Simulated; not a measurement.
# CoSnCu2S4, PBE +U with spin-orbit coupling: a self-consistent calculation at fixed positions

Program: an electronic-structure code (development build), plane waves with its own PAW datasets. The cell is a known structure type with other elements put in, at an estimated volume. It was generated, and needn't be a real material.

## Input

Lengths are in Å, energies in eV and positions fractional. Keys for the starting density, mixing and convergence are left out.

```yaml
crystal:
  lattice:
    - [0.0, 5.34280643, 0.0]
    - [5.34280643, 0.0, 0.0]
    - [2.67140321, 2.67140321, -5.19936966]
  atoms:
    - { symbol: Co, position: [0.0, 0.0, 0.0], spin: 3, spin_axis: [0.24352, 0.47836, 0.84373] }
    - { symbol: Sn, position: [0.5, 0.5, 0.0] }
    - { symbol: Cu, position: [0.25, 0.75, 0.5], spin: 1, spin_axis: [-0.07311, 0.26548, 0.96134] }
    - { symbol: Cu, position: [0.75, 0.25, 0.5], spin: 1, spin_axis: [-0.53801, -0.38306, -0.75087] }
    - { symbol: S, position: [0.60342, 0.60342, 0.27356] }
    - { symbol: S, position: [0.39658, 0.87698, 0.72644] }
    - { symbol: S, position: [0.12302, 0.12302, 0.27356] }
    - { symbol: S, position: [0.87698, 0.39658, 0.72644] }
kpoints:
  mp_grid: { grid: [4, 4, 4], shift: [0.0, 0.0, 0.5] }
magnetization:
  noncollinear: true
  spin_orbit: true
scf:
  occupations: { method: fermi_dirac }
hamiltonian:
  pseudopotentials: { kind: paw_fr }
  xc: pbe
  hubbard:
    projectors: all-electron-ortho-atomic
    sites:
      - { species: Co, l: d, u: 5.64, j: 0.7 }
      - { species: Cu, l: d, u: 1.98, j: 0.47 }
basis:
  ecutwfc: 420
```

## Result

- Free energy: -28012.1978 eV per cell, -3501.5247 eV per atom (its zero depends on the PAW datasets)
- Energy extrapolated to zero smearing: -28012.1974 eV per cell
- Valence electrons: 93
- k-points at the start of the run: 64
- Spin: spinor wavefunctions
- Total spin moment of the cell: about (0.7, 1.4, 2.5) μB

Electrons near each atom are the smooth valence density's integral over a sphere (radii in Å: Co 1.39, Sn 1.40, Cu 1.40, S 1.32). The spheres may overlap, only waves up to 11 Å⁻¹ are summed, and the values aren't ionic charges. The spin moments are the program's own, under a smooth weight round each atom that overlaps its neighbours', so an atom can show some of a neighbour's spin and they needn't add up to the total.

| Atom | Electrons | Spin moment (x, y, z), μB |
|---|---|---|
| Co 1 | 16.15 | 0.59, 1.16, 2.12 |
| Sn 2 | 12.71 | 0.00, 0.01, 0.01 |
| Cu 3 | 19.05 | 0.01, 0.02, 0.03 |
| Cu 4 | 19.05 | 0.01, 0.02, 0.03 |
| S 5 | 5.60 | 0.01, 0.02, 0.04 |
| S 6 | 5.60 | 0.01, 0.02, 0.04 |
| S 7 | 5.60 | 0.01, 0.02, 0.04 |
| S 8 | 5.60 | 0.01, 0.02, 0.04 |

Eigenvalues of the Hubbard occupation matrices (spin and orbital together):

- Co 1 3d: 0.11 0.11 0.14 0.99 0.99 0.99 0.99 0.99 1.00 1.00
- Cu 3 3d: 0.97 0.97 0.98 0.98 0.98 0.98 0.98 0.99 0.99 0.99
- Cu 4 3d: 0.97 0.97 0.98 0.98 0.98 0.98 0.98 0.99 0.99 0.99

Long-wave Fourier components of the smooth valence density, as its integral over the cell times exp(-iG·r), in electrons:

| h k l | d, Å | Re | Im |
|---|---|---|---|
| 0 0 1 | 5.199 | -10.9 | 0.00 |
| 0 1 0 | 4.752 | 3.19 | 0.00 |
| 1 0 0 | 4.752 | 3.19 | 0.00 |
| 0 1 1 | 4.752 | 3.19 | 0.00 |
| 1 0 1 | 4.752 | 3.19 | 0.00 |
| 1 1 1 | 3.778 | -8.60 | 0.00 |
| 1 -1 0 | 3.778 | -8.60 | 0.00 |
| 1 1 0 | 3.056 | 50.1 | -10.8 |
| 1 -1 1 | 3.056 | 50.1 | -10.8 |
| 1 -1 -1 | 3.056 | 50.1 | 10.8 |
| 1 1 2 | 3.056 | 50.1 | 10.8 |
| 0 1 -1 | 2.908 | 4.92 | 0.00 |
| 1 0 -1 | 2.908 | 4.92 | 0.00 |
| 0 1 2 | 2.908 | 4.92 | 0.00 |

This state isn't known to be the ground state.
